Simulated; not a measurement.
# Mg4H8, PBE: a self-consistent calculation at fixed positions

Program: an electronic-structure code (development build), plane waves with its own PAW datasets. The cell is strained, with displaced atoms. It was generated, and needn't be a real material.

## Input

Lengths are in Å, energies in eV and positions fractional. Keys for the starting density, mixing and convergence are left out.

```yaml
crystal:
  lattice:
    - [4.695424, -0.006999, 0.006193]
    - [-0.006999, 4.714745, -0.00325]
    - [0.008201, -0.004304, 6.196712]
  atoms:
    - { symbol: Mg, position: [0.998905, 0.959781, 0.991972] }
    - { symbol: Mg, position: [0.978213, 0.019588, 0.518824] }
    - { symbol: Mg, position: [0.525583, 0.484874, 0.255875] }
    - { symbol: Mg, position: [0.523657, 0.504869, 0.749591] }
    - { symbol: H, position: [0.346808, 0.275745, 0.997023] }
    - { symbol: H, position: [0.307942, 0.305274, 0.496827] }
    - { symbol: H, position: [0.193212, 0.774615, 0.25709] }
    - { symbol: H, position: [0.208883, 0.832101, 0.751721] }
    - { symbol: H, position: [0.722109, 0.690838, 0.99935] }
    - { symbol: H, position: [0.68717, 0.703624, 0.50087] }
    - { symbol: H, position: [0.776996, 0.219772, 0.243327] }
    - { symbol: H, position: [0.798304, 0.207721, 0.738451] }
kpoints:
  mp_grid: { grid: [4, 4, 3], shift: [0.0, 0.5, 0.5] }
magnetization:
  spin_polarized: false
scf:
  occupations: { method: fermi_dirac }
  lower_state_search: "off"
hamiltonian:
  pseudopotentials: { kind: paw }
  xc: pbe
basis:
  ecutwfc: 420
```

## Result

- Free energy: -7823.6216 eV per cell, -651.9685 eV per atom (its zero depends on the PAW datasets)
- Energy extrapolated to zero smearing: -7823.6216 eV per cell
- Valence electrons: 48
- k-points at the start of the run: 24
- Spin: not polarised

Electrons near each atom are the smooth valence density's integral over a sphere (radii in Å: Mg 1.40, H 0.66). The spheres may overlap, only waves up to 11 Å⁻¹ are summed, and the values aren't ionic charges.

| Atom | Electrons |
|---|---|
| Mg 1 | 8.93 |
| Mg 2 | 8.92 |
| Mg 3 | 9.03 |
| Mg 4 | 8.94 |
| H 5 | 0.65 |
| H 6 | 0.67 |
| H 7 | 0.64 |
| H 8 | 0.68 |
| H 9 | 0.69 |
| H 10 | 0.68 |
| H 11 | 0.69 |
| H 12 | 0.70 |

Long-wave Fourier components of the smooth valence density, as its integral over the cell times exp(-iG·r), in electrons:

| h k l | d, Å | Re | Im |
|---|---|---|---|
| 0 0 1 | 6.197 | -0.37 | 1.48 |
| 0 1 0 | 4.715 | -0.36 | 0.36 |
| 1 0 0 | 4.695 | -0.29 | 3.88 |
| 0 1 -1 | 3.755 | 1.12 | 1.21 |
| 0 1 1 | 3.750 | -0.64 | 4.47 |
| 1 0 1 | 3.747 | 0.39 | 0.43 |
| 1 0 -1 | 3.738 | 0.39 | -2.21 |
| 1 -1 0 | 3.332 | 29.1 | -3.39 |
| 1 1 0 | 3.322 | 29.7 | 0.34 |
| 0 0 2 | 3.098 | -0.22 | -0.51 |
| 1 -1 1 | 2.938 | -1.29 | -2.42 |
| 1 -1 -1 | 2.931 | 0.80 | -5.58 |
| 1 1 1 | 2.929 | 0.52 | 2.92 |
| 1 1 -1 | 2.927 | -1.65 | 0.79 |

This state isn't known to be the ground state.
